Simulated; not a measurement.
# Lu3Li3Zn3, a composed functional: a self-consistent calculation at fixed positions

Program: an electronic-structure code (development build), plane waves with its own PAW datasets. The cell is a known structure type with other elements put in, at an estimated volume. It was generated, and needn't be a real material.

## Input

Lengths are in Å, energies in eV and positions fractional. Keys for the starting density, mixing and convergence are left out.

```yaml
crystal:
  lattice:
    - [2.234042, 3.869472, 0.0]
    - [-2.234042, 3.869472, 0.0]
    - [0.0, 0.0, 9.92191]
  atoms:
    - { symbol: Lu, position: [0.0, 0.0, 0.3334] }
    - { symbol: Lu, position: [0.0, 0.0, 0.6666] }
    - { symbol: Lu, position: [0.0, 0.0, 0.0] }
    - { symbol: Li, position: [0.3333, 0.3334, 0.196] }
    - { symbol: Li, position: [0.3334, 0.3333, 0.804] }
    - { symbol: Li, position: [0.6667, 0.6666, 0.5] }
    - { symbol: Zn, position: [0.6667, 0.6666, 0.1544] }
    - { symbol: Zn, position: [0.6666, 0.6667, 0.8456] }
    - { symbol: Zn, position: [0.3333, 0.3334, 0.5] }
kpoints:
  mp_grid: { grid: [5, 5, 2], shift: [0.0, 0.0, 0.0] }
magnetization:
  spin_polarized: false
scf:
  occupations: { method: fermi_dirac }
  lower_state_search: "off"
hamiltonian:
  pseudopotentials: { kind: paw }
  xc: { exchange: { pbe: 0.37, rpw86: 0.63 }, correlation: lyp }
basis:
  ecutwfc: 420
```

## Result

- Free energy: -54927.8224 eV per cell, -6103.0914 eV per atom (its zero depends on the PAW datasets)
- Energy extrapolated to zero smearing: -54927.6581 eV per cell
- Valence electrons: 120
- k-points at the start of the run: 26
- Spin: not polarised

Electrons near each atom are the smooth valence density's integral over a sphere (radii in Å: Lu 1.40, Li 1.40, Zn 1.40). The spheres may overlap, only waves up to 11 Å⁻¹ are summed, and the values aren't ionic charges.

| Atom | Electrons |
|---|---|
| Lu 1 | 22.92 |
| Lu 2 | 22.92 |
| Lu 3 | 22.87 |
| Li 4 | 2.96 |
| Li 5 | 2.96 |
| Li 6 | 2.95 |
| Zn 7 | 11.37 |
| Zn 8 | 11.37 |
| Zn 9 | 11.40 |

Long-wave Fourier components of the smooth valence density, as its integral over the cell times exp(-iG·r), in electrons:

| h k l | d, Å | Re | Im |
|---|---|---|---|
| 0 0 1 | 9.922 | 0.54 | 0.00 |
| 0 0 2 | 4.961 | 1.56 | 0.00 |
| 1 0 0 | 3.869 | 40.8 | 6.40 |
| 0 1 0 | 3.869 | 40.8 | 6.40 |
| 1 1 0 | 3.869 | 40.8 | -6.40 |
| 1 0 1 | 3.605 | -0.27 | 14.2 |
| 1 0 -1 | 3.605 | -0.27 | 14.2 |
| 0 1 1 | 3.605 | -0.26 | 14.2 |
| 0 1 -1 | 3.605 | -0.26 | 14.2 |
| 1 1 1 | 3.605 | -0.26 | -14.2 |
| 1 1 -1 | 3.605 | -0.26 | -14.2 |
| 0 0 3 | 3.307 | 22.2 | 0.00 |
| 1 0 2 | 3.051 | -0.62 | -8.54 |
| 1 0 -2 | 3.051 | -0.62 | -8.52 |

This state isn't known to be the ground state.
